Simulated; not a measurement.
# V2Cl2O2, HSE06: a self-consistent calculation at fixed positions

Program: an electronic-structure code (development build), plane waves with its own PAW datasets. The cell matches entry 2106692 of the Crystallography Open Database, at 1.032 times its volume per atom.

## Input

Lengths are in Å, energies in eV and positions fractional. Keys for the starting density, mixing and convergence are left out.

```yaml
crystal:
  lattice:
    - [3.8192752, 0.0, 0.0]
    - [0.0, 3.33428787, 0.0]
    - [0.0, 0.0, 7.99218699]
  atoms:
    - { symbol: V, position: [0.0, 0.5, 0.1148], spin: 2.0 }
    - { symbol: V, position: [0.5, 0.0, 0.8852], spin: 2.0 }
    - { symbol: Cl, position: [0.0, 0.0, 0.3279] }
    - { symbol: Cl, position: [0.5, 0.5, 0.6721] }
    - { symbol: O, position: [0.0, 0.0, 0.9542] }
    - { symbol: O, position: [0.5, 0.5, 0.0458] }
kpoints:
  mp_grid: { grid: [5, 5, 3], shift: [0, 0, 0] }
magnetization:
  spin_polarized: true
scf:
  occupations: { method: fermi_dirac }
hamiltonian:
  pseudopotentials: { kind: paw }
  xc: hse06
basis:
  ecutwfc: 420
```

## Result

- Free energy: -9125.2194 eV per cell, -1520.8699 eV per atom (its zero depends on the PAW datasets)
- Energy extrapolated to zero smearing: -9125.2194 eV per cell
- Valence electrons: 52
- k-points at the start of the run: 18
- Spin: collinear
- Total spin moment of the cell: about 4.0 μB

Electrons near each atom are the smooth valence density's integral over a sphere (radii in Å: V 1.40, Cl 1.28, O 0.95). The spheres may overlap, only waves up to 11 Å⁻¹ are summed, and the values aren't ionic charges. The spin moments are the program's own, from other spheres that don't overlap.

| Atom | Electrons | Spin moment, μB |
|---|---|---|
| V 1 | 12.40 | 1.56 |
| V 2 | 12.40 | 1.56 |
| Cl 3 | 6.29 | 0.00 |
| Cl 4 | 6.29 | 0.00 |
| O 5 | 5.80 | 0.01 |
| O 6 | 5.80 | 0.01 |

Long-wave Fourier components of the smooth valence density, as its integral over the cell times exp(-iG·r), in electrons:

| h k l | d, Å | Re | Im |
|---|---|---|---|
| 0 0 1 | 7.992 | 23.0 | 0.00 |
| 0 0 2 | 3.996 | 5.81 | 0.00 |
| 1 0 1 | 3.446 | 0.00 | -16.4 |
| 1 0 -1 | 3.446 | 0.00 | 16.4 |
| 0 1 1 | 3.077 | 0.00 | 7.04 |
| 0 1 -1 | 3.077 | 0.00 | -7.04 |
| 1 0 2 | 2.761 | 0.00 | -5.74 |
| 1 0 -2 | 2.761 | 0.00 | 5.74 |
| 0 0 3 | 2.664 | 2.75 | 0.00 |
| 0 1 2 | 2.560 | 0.00 | 23.2 |
| 0 1 -2 | 2.560 | 0.00 | -23.2 |
| 1 1 0 | 2.512 | -1.25 | 0.00 |
| 1 -1 0 | 2.512 | -1.25 | 0.00 |
| 1 1 1 | 2.396 | -5.21 | 0.00 |

This state isn't known to be the ground state. A hybrid can settle in a wrong state on a partly filled d or f shell, so these values are doubtful.
